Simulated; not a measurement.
# Cu2P2K4, PBE: a self-consistent calculation at fixed positions

Program: an electronic-structure code (development build), plane waves with its own PAW datasets. The cell is disordered. It was generated, and needn't be a real material.

## Input

Lengths are in Å, energies in eV and positions fractional. Keys for the starting density, mixing and convergence are left out.

```yaml
crystal:
  lattice:
    - [5.835558, -1.253009, 0.056738]
    - [0.567598, 5.772026, -0.620713]
    - [-0.365709, 0.053435, 6.702274]
  atoms:
    - { symbol: Cu, position: [0.683898, 0.930136, 0.146869] }
    - { symbol: Cu, position: [0.954293, 0.390369, 0.130266] }
    - { symbol: P, position: [0.092178, 0.04747, 0.279454] }
    - { symbol: P, position: [0.826858, 0.473736, 0.481343] }
    - { symbol: K, position: [0.065925, 0.798595, 0.875438] }
    - { symbol: K, position: [0.447978, 0.382194, 0.998897] }
    - { symbol: K, position: [0.321827, 0.475826, 0.500648] }
    - { symbol: K, position: [0.639217, 0.023991, 0.604579] }
kpoints:
  mp_grid: { grid: [3, 3, 3], shift: [0.5, 0.5, 0.5] }
magnetization:
  spin_polarized: false
scf:
  occupations: { method: fermi_dirac }
  lower_state_search: "off"
hamiltonian:
  pseudopotentials: { kind: paw }
  xc: pbe
basis:
  ecutwfc: 420
```

## Result

- Free energy: -20909.8705 eV per cell, -2613.7338 eV per atom (its zero depends on the PAW datasets)
- Energy extrapolated to zero smearing: -20909.8029 eV per cell
- Valence electrons: 84
- k-points at the start of the run: 14
- Spin: not polarised

Electrons near each atom are the smooth valence density's integral over a sphere (radii in Å: Cu 1.40, P 1.39, K 1.40). The spheres may overlap, only waves up to 11 Å⁻¹ are summed, and the values aren't ionic charges.

| Atom | Electrons |
|---|---|
| Cu 1 | 18.15 |
| Cu 2 | 18.25 |
| P 3 | 4.20 |
| P 4 | 4.23 |
| K 5 | 7.90 |
| K 6 | 7.87 |
| K 7 | 7.93 |
| K 8 | 7.88 |

Long-wave Fourier components of the smooth valence density, as the integral over the cell of the density times exp(-iG·r), in electrons:

| h k l | d, Å | Re | Im |
|---|---|---|---|
| 0 0 1 | 6.665 | 17.4 | -21.9 |
| 1 0 0 | 5.920 | 6.84 | 16.3 |
| 0 1 0 | 5.760 | -1.07 | -5.62 |
| 0 1 -1 | 4.616 | 8.06 | -0.28 |
| 1 0 -1 | 4.559 | -3.83 | 15.2 |
| 1 -1 0 | 4.399 | -9.72 | 20.2 |
| 1 0 1 | 4.304 | 21.8 | 0.52 |
| 0 1 1 | 4.139 | -5.69 | -0.48 |
| 1 1 0 | 3.903 | -14.7 | 13.4 |
| 1 -1 1 | 3.742 | 14.4 | 6.40 |
| 1 -1 -1 | 3.604 | -21.2 | -3.28 |
| 1 1 -1 | 3.546 | 2.88 | -16.6 |
| 0 0 2 | 3.333 | 7.67 | -28.5 |
| 1 1 1 | 3.214 | -15.1 | 13.2 |

This state isn't known to be the ground state.
